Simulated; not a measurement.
# Ir2TaHg5, a composed functional: a self-consistent calculation at fixed positions

Program: an electronic-structure code (development build), plane waves with its own PAW datasets. The cell is a crystal's, with a point defect. It was generated, and needn't be a real material.

## Input

Lengths are in Å, energies in eV and positions fractional. Keys for the starting density, mixing and convergence are left out.

```yaml
crystal:
  lattice:
    - [5.711811, 0.024163, 0.09349]
    - [0.024163, 5.59179, -0.077227]
    - [0.09349, -0.077227, 5.588667]
  atoms:
    - { symbol: Ir, position: [0.983946, 0.976125, 0.009073] }
    - { symbol: Ir, position: [0.511029, 0.50288, 0.486626] }
    - { symbol: Ta, position: [0.236324, 0.99355, 0.497638] }
    - { symbol: Hg, position: [0.496683, 0.740177, 0.982721] }
    - { symbol: Hg, position: [0.74744, 0.002377, 0.488944] }
    - { symbol: Hg, position: [0.473856, 0.260204, 0.996383] }
    - { symbol: Hg, position: [0.97578, 0.507418, 0.735174] }
    - { symbol: Hg, position: [0.993432, 0.487131, 0.242016] }
kpoints:
  mp_grid: { grid: [3, 3, 3], shift: [0.0, 0.0, 0.5] }
magnetization:
  spin_polarized: false
scf:
  occupations: { method: fermi_dirac }
  lower_state_search: "off"
hamiltonian:
  pseudopotentials: { kind: paw }
  xc: { exchange: rpbe, correlation: none }
basis:
  ecutwfc: 420
```

## Result

- Free energy: -101930.8334 eV per cell, -12741.3542 eV per atom (its zero depends on the PAW datasets)
- Energy extrapolated to zero smearing: -101930.7578 eV per cell
- Valence electrons: 147
- k-points at the start of the run: 14
- Spin: not polarised

Electrons near each atom are the smooth valence density's integral over a sphere (radii in Å: Ir 1.40, Ta 1.40, Hg 1.40). The spheres may overlap, only waves up to 11 Å⁻¹ are summed, and the values aren't ionic charges.

| Atom | Electrons |
|---|---|
| Ir 1 | 15.60 |
| Ir 2 | 15.60 |
| Ta 3 | 10.70 |
| Hg 4 | 18.57 |
| Hg 5 | 18.63 |
| Hg 6 | 18.56 |
| Hg 7 | 18.57 |
| Hg 8 | 18.57 |

Long-wave Fourier components of the smooth valence density, as its integral over the cell times exp(-iG·r), in electrons:

| h k l | d, Å | Re | Im |
|---|---|---|---|
| 1 0 0 | 5.709 | 0.60 | 9.55 |
| 0 1 0 | 5.590 | -9.16 | 2.00 |
| 0 0 1 | 5.585 | 6.13 | -1.18 |
| 1 0 1 | 4.060 | -6.77 | -11.1 |
| 1 1 0 | 4.013 | -4.70 | 5.28 |
| 0 1 -1 | 4.007 | 3.00 | 2.25 |
| 1 -1 0 | 3.976 | -1.05 | 3.41 |
| 1 0 -1 | 3.928 | -5.74 | -7.37 |
| 0 1 1 | 3.897 | -3.13 | 0.35 |
| 1 -1 1 | 3.307 | 7.01 | -6.88 |
| 1 1 1 | 3.264 | 0.98 | -4.05 |
| 1 1 -1 | 3.254 | -2.62 | -1.26 |
| 1 -1 -1 | 3.175 | 1.45 | -4.68 |
| 2 0 0 | 2.855 | 47.4 | 8.10 |

This state isn't known to be the ground state.
